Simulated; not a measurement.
# BeSn, PBE: a self-consistent calculation at fixed positions

Program: an electronic-structure code (development build), plane waves with its own PAW datasets. The cell is a known structure type with other elements put in, then strained and with its atoms displaced. It was generated, and needn't be a real material.

## Input

Lengths are in Å, energies in eV and positions fractional. Keys for the starting density, mixing and convergence are left out.

```yaml
crystal:
  lattice:
    - [3.18336, 0.013988, -0.002292]
    - [0.013988, 3.235577, 0.002024]
    - [-0.002292, 0.002024, 3.203458]
  atoms:
    - { symbol: Be, position: [0.997224, 0.999985, 0.990238] }
    - { symbol: Sn, position: [0.492255, 0.52595, 0.500729] }
kpoints:
  mp_grid: { grid: [6, 6, 6], shift: [0.0, 0.0, 0.5] }
magnetization:
  spin_polarized: false
scf:
  occupations: { method: methfessel_paxton, width: 0.0509 }
  lower_state_search: "off"
hamiltonian:
  pseudopotentials: { kind: paw }
  xc: pbe
basis:
  ecutwfc: 420
```

## Result

- Free energy: -6115.5330 eV per cell, -3057.7665 eV per atom (its zero depends on the PAW datasets)
- Energy extrapolated to zero smearing: -6115.5329 eV per cell
- Valence electrons: 16
- k-points at the start of the run: 108
- Spin: not polarised

Electrons near each atom are the smooth valence density's integral over a sphere (radii in Å: Be 1.31, Sn 1.40). The spheres may overlap, only waves up to 11 Å⁻¹ are summed, and the values aren't ionic charges.

| Atom | Electrons |
|---|---|
| Be 1 | 1.65 |
| Sn 2 | 12.34 |

Long-wave Fourier components of the smooth valence density, as its integral over the cell times exp(-iG·r), in electrons:

| h k l | d, Å | Re | Im |
|---|---|---|---|
| 0 1 0 | 3.236 | -7.92 | 1.42 |
| 0 0 1 | 3.204 | -7.98 | 0.08 |
| 1 0 0 | 3.183 | -7.94 | -0.41 |
| 1 1 0 | 2.279 | 6.22 | -0.69 |
| 0 1 1 | 2.278 | 6.16 | -1.00 |
| 0 1 -1 | 2.275 | 6.16 | -0.97 |
| 1 0 -1 | 2.260 | 6.17 | 0.31 |
| 1 -1 0 | 2.259 | 6.04 | 1.27 |
| 1 0 1 | 2.256 | 6.16 | 0.28 |
| 1 1 -1 | 1.857 | -4.72 | 0.52 |
| 1 1 1 | 1.857 | -4.71 | 0.55 |
| 1 -1 -1 | 1.848 | -4.61 | -1.00 |
| 1 -1 1 | 1.845 | -4.61 | -0.96 |
| 0 2 0 | 1.618 | 3.50 | -1.20 |

This state isn't known to be the ground state.
